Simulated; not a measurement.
# Mn3ZnN, HSE06: a self-consistent calculation at fixed positions

Program: an electronic-structure code (development build), plane waves with its own PAW datasets. The cell matches entry 1009051 of the Crystallography Open Database, at 1.048 times its volume per atom.

## Input

Lengths are in Å, energies in eV and positions fractional. Keys for the starting density, mixing and convergence are left out.

```yaml
crystal:
  lattice:
    - [3.963498, 0.0, 0.0]
    - [0.0, 3.963498, 0.0]
    - [0.0, 0.0, 3.963498]
  atoms:
    - { symbol: Mn, position: [0.0, 0.5, 0.5], spin: 4.5 }
    - { symbol: Mn, position: [0.5, 0.0, 0.5], spin: -4.5 }
    - { symbol: Mn, position: [0.5, 0.5, 0.0], spin: 4.5 }
    - { symbol: Zn, position: [0.0, 0.0, 0.0] }
    - { symbol: "N", position: [0.5, 0.5, 0.5] }
kpoints:
  mp_grid: { grid: [3, 3, 3], shift: [0, 0, 0] }
magnetization:
  spin_polarized: true
scf:
  occupations: { method: fermi_dirac }
hamiltonian:
  pseudopotentials: { kind: paw }
  xc: hse06
basis:
  ecutwfc: 420
```

## Result

The hybrid ran on the mesh above. Its free energy and density were then corrected to a 5×5×5 mesh, by adding the change that a PBE run showed between the two meshes.

- Free energy: -15398.0952 eV per cell, -3079.6190 eV per atom (its zero depends on the PAW datasets)
- Valence electrons: 62
- k-points at the start of the run: 6
- Spin: collinear
- Total spin moment of the cell: about 3.6 μB

Electrons near each atom are the smooth valence density's integral over a sphere (radii in Å: Mn 1.40, Zn 1.40, N 1.02). The spheres may overlap, only waves up to 11 Å⁻¹ are summed, and the values aren't ionic charges. The spin moments are the program's own, from other spheres that don't overlap.

| Atom | Electrons | Spin moment, μB |
|---|---|---|
| Mn 1 | 14.68 | 3.45 |
| Mn 2 | 14.68 | -3.47 |
| Mn 3 | 14.68 | 3.45 |
| Zn 4 | 11.41 | -0.07 |
| N 5 | 5.19 | -0.04 |

Long-wave Fourier components of the smooth valence density, as its integral over the cell times exp(-iG·r), in electrons:

| h k l | d, Å | Re | Im |
|---|---|---|---|
| 0 0 1 | 3.963 | -6.21 | 0.00 |
| 0 1 0 | 3.963 | -6.20 | 0.00 |
| 1 0 0 | 3.963 | -6.21 | 0.00 |
| 0 1 1 | 2.803 | 1.43 | 0.00 |
| 0 1 -1 | 2.803 | 1.43 | 0.00 |
| 1 0 1 | 2.803 | 1.39 | 0.00 |
| 1 0 -1 | 2.803 | 1.39 | 0.00 |
| 1 1 0 | 2.803 | 1.43 | 0.00 |
| 1 -1 0 | 2.803 | 1.43 | 0.00 |
| 1 1 1 | 2.288 | 30.0 | 0.00 |
| 1 1 -1 | 2.288 | 30.0 | 0.00 |
| 1 -1 1 | 2.288 | 30.0 | 0.00 |
| 1 -1 -1 | 2.288 | 30.0 | 0.00 |
| 0 0 2 | 1.982 | 30.9 | 0.00 |

This state isn't known to be the ground state.
